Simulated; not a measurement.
# Ge4S4, r2SCAN: a self-consistent calculation at fixed positions

Program: an electronic-structure code (development build), plane waves with its own PAW datasets. The cell is strained, with displaced atoms. It was generated, and needn't be a real material.

## Input

Lengths are in Å, energies in eV and positions fractional. Keys for the starting density, mixing and convergence are left out.

```yaml
crystal:
  lattice:
    - [10.254489, -0.06468, -0.160317]
    - [-0.022493, 3.560403, -0.017763]
    - [-0.065796, -0.020963, 4.235978]
  atoms:
    - { symbol: Ge, position: [0.659375, 0.233948, 0.361595] }
    - { symbol: Ge, position: [0.886209, 0.745428, 0.847405] }
    - { symbol: Ge, position: [0.141831, 0.287322, 0.081515] }
    - { symbol: Ge, position: [0.389708, 0.784154, 0.571452] }
    - { symbol: S, position: [0.839108, 0.273887, 0.461588] }
    - { symbol: S, position: [0.649507, 0.759823, 0.998337] }
    - { symbol: S, position: [0.33229, 0.256114, 0.988808] }
    - { symbol: S, position: [0.142546, 0.780561, 0.511844] }
kpoints:
  mp_grid: { grid: [2, 5, 4], shift: [0.0, 0.5, 0.5] }
magnetization:
  spin_polarized: false
scf:
  occupations: { method: fermi_dirac, width: 0.1367 }
  lower_state_search: "off"
hamiltonian:
  pseudopotentials: { kind: paw }
  xc: r2scan
basis:
  ecutwfc: 500
```

## Result

- Free energy: -20833.5873 eV per cell, -2604.1984 eV per atom (its zero depends on the PAW datasets)
- Energy extrapolated to zero smearing: -20833.5751 eV per cell
- Valence electrons: 80
- k-points at the start of the run: 20
- Spin: not polarised

Electrons near each atom are the smooth valence density's integral over a sphere (radii in Å: Ge 1.40, S 1.32). The spheres may overlap, only waves up to 11 Å⁻¹ are summed, and the values aren't ionic charges.

| Atom | Electrons |
|---|---|
| Ge 1 | 13.60 |
| Ge 2 | 12.69 |
| Ge 3 | 13.15 |
| Ge 4 | 12.51 |
| S 5 | 5.86 |
| S 6 | 5.43 |
| S 7 | 5.63 |
| S 8 | 5.33 |

Long-wave Fourier components of the smooth valence density, as the integral over the cell of the density times exp(-iG·r), in electrons:

| h k l | d, Å | Re | Im |
|---|---|---|---|
| 1 0 0 | 10.250 | 1.41 | 1.09 |
| 2 0 0 | 5.125 | -10.1 | 0.04 |
| 0 0 1 | 4.234 | -0.99 | -0.45 |
| 1 0 -1 | 3.957 | 12.8 | -7.22 |
| 1 0 1 | 3.871 | 15.2 | 0.40 |
| 0 1 0 | 3.560 | 0.75 | -0.14 |
| 3 0 0 | 3.417 | 0.65 | -3.51 |
| 1 -1 0 | 3.377 | -4.17 | 1.26 |
| 1 1 0 | 3.350 | -3.52 | -0.16 |
| 2 0 -1 | 3.316 | 23.1 | -12.1 |
| 2 0 1 | 3.215 | -23.7 | 0.56 |
| 2 -1 0 | 2.942 | 27.4 | -8.00 |
| 2 1 0 | 2.906 | -26.5 | 11.8 |
| 0 1 -1 | 2.739 | 18.7 | -5.64 |

This state isn't known to be the ground state.
